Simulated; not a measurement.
# SnLaLi2S4, r2SCAN: a self-consistent calculation at fixed positions

Program: an electronic-structure code (development build), plane waves with its own PAW datasets. The cell is disordered. It was generated, and needn't be a real material.

## Input

Lengths are in Å, energies in eV and positions fractional. Keys for the starting density, mixing and convergence are left out.

```yaml
crystal:
  lattice:
    - [5.895864, -0.631374, -0.639677]
    - [0.360703, 6.003712, -0.030379]
    - [-0.156879, 0.587058, 5.070066]
  atoms:
    - { symbol: Sn, position: [0.519244, 0.193945, 0.624859] }
    - { symbol: La, position: [0.033851, 0.454659, 0.646902] }
    - { symbol: Li, position: [0.50053, 0.738103, 0.512814] }
    - { symbol: Li, position: [0.790338, 0.186293, 0.139755] }
    - { symbol: S, position: [0.003483, 0.932945, 0.838403] }
    - { symbol: S, position: [0.657768, 0.774529, 0.019274] }
    - { symbol: S, position: [0.409497, 0.450856, 0.154546] }
    - { symbol: S, position: [0.362628, 0.042575, 0.114319] }
kpoints:
  mp_grid: { grid: [3, 3, 4], shift: [0.0, 0.5, 0.0] }
magnetization:
  spin_polarized: false
scf:
  occupations: { method: cold, width: 0.0609 }
  lower_state_search: "off"
hamiltonian:
  pseudopotentials: { kind: paw }
  xc: r2scan
total_charge: 2
basis:
  ecutwfc: 500
```

## Result

- Free energy: -16353.1527 eV per cell, -2044.1441 eV per atom (its zero depends on the PAW datasets)
- Energy extrapolated to zero smearing: -16353.1517 eV per cell
- Valence electrons: 53
- k-points at the start of the run: 19
- Spin: not polarised

Electrons near each atom are the smooth valence density's integral over a sphere (radii in Å: Sn 1.40, La 1.40, Li 1.40, S 1.32). The spheres may overlap, only waves up to 11 Å⁻¹ are summed, and the values aren't ionic charges.

| Atom | Electrons |
|---|---|
| Sn 1 | 12.05 |
| La 2 | 7.93 |
| Li 3 | 2.51 |
| Li 4 | 2.45 |
| S 5 | 5.05 |
| S 6 | 5.07 |
| S 7 | 5.14 |
| S 8 | 5.07 |

Long-wave Fourier components of the smooth valence density, as its integral over the cell times exp(-iG·r), in electrons:

| h k l | d, Å | Re | Im |
|---|---|---|---|
| 0 1 0 | 5.977 | 2.52 | -9.10 |
| 1 0 0 | 5.895 | -10.9 | -0.20 |
| 0 0 1 | 5.023 | -0.33 | 8.68 |
| 1 -1 0 | 4.262 | -2.75 | -4.41 |
| 1 1 0 | 4.135 | -6.57 | 8.52 |
| 1 0 -1 | 4.130 | 3.81 | -3.91 |
| 0 1 1 | 4.055 | 8.58 | 8.30 |
| 0 1 -1 | 3.665 | 0.20 | 6.12 |
| 1 -1 -1 | 3.579 | 4.39 | 7.72 |
| 1 0 1 | 3.576 | 1.32 | 4.64 |
| 1 1 -1 | 3.242 | 8.60 | -0.47 |
| 1 1 1 | 3.145 | -2.25 | -7.56 |
| 1 -1 1 | 2.997 | 11.7 | -1.26 |
| 0 2 0 | 2.988 | -2.34 | -1.80 |

This state isn't known to be the ground state.
